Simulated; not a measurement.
# Ga2Rh2, PBE: a self-consistent calculation at fixed positions

Program: an electronic-structure code (development build), plane waves with its own PAW datasets. The cell is disordered. It was generated, and needn't be a real material.

## Input

Lengths are in Å, energies in eV and positions fractional. Keys for the starting density, mixing and convergence are left out.

```yaml
crystal:
  lattice:
    - [3.769664, 0.765769, -0.597778]
    - [-0.793786, 3.827048, -0.803382]
    - [0.29235, -0.97769, 3.926838]
  atoms:
    - { symbol: Ga, position: [0.119013, 0.917353, 0.839421] }
    - { symbol: Ga, position: [0.315749, 0.66546, 0.282557] }
    - { symbol: Rh, position: [0.784987, 0.448141, 0.874506] }
    - { symbol: Rh, position: [0.656737, 0.113697, 0.217899] }
kpoints:
  mp_grid: { grid: [5, 5, 5], shift: [0.5, 0.5, 0.5] }
magnetization:
  spin_polarized: false
scf:
  occupations: { method: fermi_dirac }
  lower_state_search: "off"
hamiltonian:
  pseudopotentials: { kind: paw }
  xc: pbe
basis:
  ecutwfc: 420
```

## Result

- Free energy: -20370.2890 eV per cell, -5092.5722 eV per atom (its zero depends on the PAW datasets)
- Energy extrapolated to zero smearing: -20370.2495 eV per cell
- Valence electrons: 60
- k-points at the start of the run: 63
- Spin: not polarised

Electrons near each atom are the smooth valence density's integral over a sphere (radii in Å: Ga 1.40, Rh 1.40). The spheres may overlap, only waves up to 11 Å⁻¹ are summed, and the values aren't ionic charges.

| Atom | Electrons |
|---|---|
| Ga 1 | 12.82 |
| Ga 2 | 12.70 |
| Rh 3 | 16.84 |
| Rh 4 | 16.86 |

Long-wave Fourier components of the smooth valence density, as the integral over the cell of the density times exp(-iG·r), in electrons:

| h k l | d, Å | Re | Im |
|---|---|---|---|
| 1 0 0 | 3.860 | -0.85 | 6.65 |
| 0 0 1 | 3.613 | 14.4 | -4.64 |
| 0 1 0 | 3.581 | 1.25 | 1.60 |
| 0 1 -1 | 3.400 | 0.17 | 1.38 |
| 1 0 -1 | 2.823 | 6.14 | -8.84 |
| 1 1 -1 | 2.673 | -15.1 | -4.33 |
| 1 -1 0 | 2.668 | -16.7 | -6.88 |
| 1 1 0 | 2.584 | 18.4 | -0.93 |
| 1 0 1 | 2.485 | 2.73 | 20.7 |
| 1 -1 1 | 2.445 | 17.7 | 1.47 |
| 0 1 1 | 2.119 | 0.37 | -3.36 |
| 0 1 -2 | 2.007 | 1.04 | 1.44 |
| 0 2 -1 | 1.991 | 26.6 | -3.16 |
| 1 -1 -1 | 1.936 | -17.9 | -17.2 |

This state isn't known to be the ground state.
